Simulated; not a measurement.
# TiF2O2, PBE: a self-consistent calculation at fixed positions

Program: an electronic-structure code (development build), plane waves with its own PAW datasets. The system is an isolated atom, molecule or cluster in a periodic box.

## Input

Lengths are in Å, energies in eV and positions fractional. Keys for the starting density, mixing and convergence are left out.

```yaml
crystal:
  lattice:
    - [12.596606, 0.0, 0.0]
    - [0.0, 13.508547, 0.0]
    - [0.0, 0.0, 12.856883]
  atoms:
    - { symbol: Ti, position: [0.504592088, 0.498622545, 0.519265583] }
    - { symbol: F, position: [0.434204347, 0.628537868, 0.568703378] }
    - { symbol: F, position: [0.398354433, 0.371462132, 0.501643852] }
    - { symbol: O, position: [0.601645567, 0.456963676, 0.609709914] }
    - { symbol: O, position: [0.569298172, 0.51530856, 0.390290086] }
kpoints:
  mp_grid: { grid: [1, 1, 1], shift: [0.0, 0.0, 0.0] }
magnetization:
  spin_polarized: false
scf:
  occupations: { method: gaussian, width: 0.1341 }
  lower_state_search: "off"
hamiltonian:
  pseudopotentials: { kind: paw }
  xc: pbe
basis:
  ecutwfc: 420
```

## Result

- Free energy: -5247.2974 eV per cell, -1049.4595 eV per atom (its zero depends on the PAW datasets)
- Energy extrapolated to zero smearing: -5247.2118 eV per cell
- Valence electrons: 38
- k-points at the start of the run: 1
- Spin: not polarised

Electrons near each atom are the smooth valence density's integral over a sphere (radii in Å: Ti 1.40, F 0.96, O 0.95). The spheres may overlap, only waves up to 11 Å⁻¹ are summed, and the values aren't ionic charges.

| Atom | Electrons |
|---|---|
| Ti 1 | 11.46 |
| F 2 | 6.55 |
| F 3 | 6.51 |
| O 4 | 5.40 |
| O 5 | 5.33 |

Long-wave Fourier components of the smooth valence density, as its integral over the cell times exp(-iG·r), in electrons:

| h k l | d, Å | Re | Im |
|---|---|---|---|
| 0 1 0 | 13.508 | -32.6 | -1.13 |
| 0 0 1 | 12.857 | -33.7 | 4.37 |
| 1 0 0 | 12.597 | -33.4 | -0.60 |
| 0 1 1 | 9.313 | 28.0 | -1.89 |
| 0 1 -1 | 9.313 | 29.4 | 4.58 |
| 1 1 0 | 9.213 | 28.5 | -1.14 |
| 1 -1 0 | 9.213 | 29.0 | -1.69 |
| 1 0 1 | 8.998 | 30.2 | -1.86 |
| 1 0 -1 | 8.998 | 29.1 | 5.38 |
| 1 1 1 | 7.489 | -24.3 | 3.87 |
| 1 1 -1 | 7.489 | -25.4 | -4.50 |
| 1 -1 1 | 7.489 | -27.0 | 1.77 |
| 1 -1 -1 | 7.489 | -25.1 | -0.34 |
| 0 2 0 | 6.754 | 19.9 | 2.04 |

This state isn't known to be the ground state.
